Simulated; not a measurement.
# Ge2CaZn2AsBO4, r2SCAN: a self-consistent calculation at fixed positions

Program: an electronic-structure code (development build), plane waves with its own PAW datasets. The cell is a stack of two films. It was generated, and needn't be a real material.

## Input

Lengths are in Å, energies in eV and positions fractional. Keys for the starting density, mixing and convergence are left out.

```yaml
crystal:
  lattice:
    - [4.274676, 0.003127, 0.027201]
    - [0.003127, 4.241159, -0.000321]
    - [0.056575, -0.000668, 9.043495]
  atoms:
    - { symbol: Ge, position: [0.085391, 0.145523, 0.504094] }
    - { symbol: Ge, position: [0.071467, 0.14528, 0.231527] }
    - { symbol: Ca, position: [0.592584, 0.659492, 0.361964] }
    - { symbol: Zn, position: [0.072937, 0.667113, 0.072669] }
    - { symbol: Zn, position: [0.601259, 0.180084, 0.066316] }
    - { symbol: As, position: [0.155636, 0.76513, 0.640363] }
    - { symbol: B, position: [0.172937, 0.239597, 0.837819] }
    - { symbol: O, position: [0.929643, 0.410395, 0.917524] }
    - { symbol: O, position: [0.98609, 0.005542, 0.733574] }
    - { symbol: O, position: [0.366985, 0.105582, 0.904021] }
    - { symbol: O, position: [0.290974, 0.444221, 0.742163] }
kpoints:
  mp_grid: { grid: [4, 4, 2], shift: [0.0, 0.0, 0.0] }
magnetization:
  spin_polarized: false
scf:
  occupations: { method: fermi_dirac }
  lower_state_search: "off"
hamiltonian:
  pseudopotentials: { kind: paw }
  xc: r2scan
basis:
  ecutwfc: 500
```

## Result

- Free energy: -24368.7501 eV per cell, -2215.3409 eV per atom (its zero depends on the PAW datasets)
- Energy extrapolated to zero smearing: -24368.7214 eV per cell
- Valence electrons: 104
- k-points at the start of the run: 20
- Spin: not polarised

Electrons near each atom are the smooth valence density's integral over a sphere (radii in Å: Ge 1.40, Ca 1.40, Zn 1.40, As 1.40, B 1.15, O 0.95). The spheres may overlap, only waves up to 11 Å⁻¹ are summed, and the values aren't ionic charges.

| Atom | Electrons |
|---|---|
| Ge 1 | 13.38 |
| Ge 2 | 13.17 |
| Ca 3 | 8.38 |
| Zn 4 | 11.47 |
| Zn 5 | 11.66 |
| As 6 | 16.40 |
| B 7 | 6.81 |
| O 8 | 5.86 |
| O 9 | 6.16 |
| O 10 | 6.16 |
| O 11 | 6.03 |

Long-wave Fourier components of the smooth valence density, as its integral over the cell times exp(-iG·r), in electrons:

| h k l | d, Å | Re | Im |
|---|---|---|---|
| 0 0 1 | 9.043 | 4.47 | 1.61 |
| 0 0 2 | 4.521 | 2.80 | -13.4 |
| 1 0 0 | 4.274 | 27.6 | -23.1 |
| 0 1 0 | 4.241 | 10.7 | -10.6 |
| 1 0 1 | 3.883 | 5.63 | 11.7 |
| 1 0 -1 | 3.846 | -19.4 | 4.86 |
| 0 1 -1 | 3.840 | 0.75 | -7.31 |
| 0 1 1 | 3.840 | -11.7 | -11.4 |
| 1 0 2 | 3.126 | -12.6 | -7.97 |
| 0 1 -2 | 3.094 | -9.28 | 1.93 |
| 0 1 2 | 3.093 | 8.23 | -8.87 |
| 1 0 -2 | 3.087 | 6.90 | 18.8 |
| 0 0 3 | 3.014 | 4.22 | -3.89 |
| 1 1 0 | 3.013 | 9.04 | -3.70 |

This state isn't known to be the ground state.
